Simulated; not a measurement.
# Ir6Mo2, r2SCAN: a self-consistent calculation at fixed positions

Program: an electronic-structure code (development build), plane waves with its own PAW datasets. The cell is strained, with displaced atoms. It was generated, and needn't be a real material.

## Input

Lengths are in Å, energies in eV and positions fractional. Keys for the starting density, mixing and convergence are left out.

```yaml
crystal:
  lattice:
    - [2.802119, 5.073558, 0.169681]
    - [-2.683507, 5.005077, -0.047925]
    - [0.173903, 0.056178, 4.200489]
  atoms:
    - { symbol: Ir, position: [0.857161, 0.800942, 0.236248] }
    - { symbol: Ir, position: [0.121857, 0.729807, 0.718811] }
    - { symbol: Ir, position: [0.291385, 0.840326, 0.287627] }
    - { symbol: Ir, position: [0.121757, 0.186701, 0.804812] }
    - { symbol: Ir, position: [0.835382, 0.303204, 0.299363] }
    - { symbol: Ir, position: [0.656356, 0.155904, 0.714036] }
    - { symbol: Mo, position: [0.325841, 0.378124, 0.203855] }
    - { symbol: Mo, position: [0.683214, 0.631347, 0.714803] }
kpoints:
  mp_grid: { grid: [4, 4, 4], shift: [0.5, 0.5, 0.5] }
magnetization:
  spin_polarized: false
scf:
  occupations: { method: gaussian, width: 0.0758 }
  lower_state_search: "off"
hamiltonian:
  pseudopotentials: { kind: paw }
  xc: r2scan
basis:
  ecutwfc: 500
```

## Result

- Free energy: -81624.1194 eV per cell, -10203.0149 eV per atom (its zero depends on the PAW datasets)
- Energy extrapolated to zero smearing: -81624.1113 eV per cell
- Valence electrons: 130
- k-points at the start of the run: 32
- Spin: not polarised

Electrons near each atom are the smooth valence density's integral over a sphere (radii in Å: Ir 1.40, Mo 1.40). The spheres may overlap, only waves up to 11 Å⁻¹ are summed, and the values aren't ionic charges.

| Atom | Electrons |
|---|---|
| Ir 1 | 16.50 |
| Ir 2 | 16.74 |
| Ir 3 | 16.56 |
| Ir 4 | 16.41 |
| Ir 5 | 16.72 |
| Ir 6 | 16.50 |
| Mo 7 | 12.95 |
| Mo 8 | 13.03 |

Long-wave Fourier components of the smooth valence density, as its integral over the cell times exp(-iG·r), in electrons:

| h k l | d, Å | Re | Im |
|---|---|---|---|
| 1 1 0 | 5.037 | 11.8 | 2.28 |
| 1 0 0 | 4.854 | 14.7 | 1.93 |
| 0 1 0 | 4.763 | 3.03 | 1.64 |
| 0 0 1 | 4.189 | -6.16 | -0.12 |
| 1 0 1 | 3.310 | -0.22 | -6.45 |
| 1 1 1 | 3.260 | -7.89 | -0.28 |
| 0 1 -1 | 3.241 | -5.55 | -7.62 |
| 1 1 -1 | 3.184 | -7.47 | 3.89 |
| 0 1 1 | 3.058 | 5.09 | -1.45 |
| 1 0 -1 | 3.049 | 3.23 | -6.39 |
| 2 1 0 | 2.891 | -2.60 | -7.66 |
| 1 2 0 | 2.833 | -3.94 | 0.92 |
| 1 -1 0 | 2.735 | -3.72 | -6.13 |
| 2 2 0 | 2.518 | -29.1 | -3.47 |

This state isn't known to be the ground state.
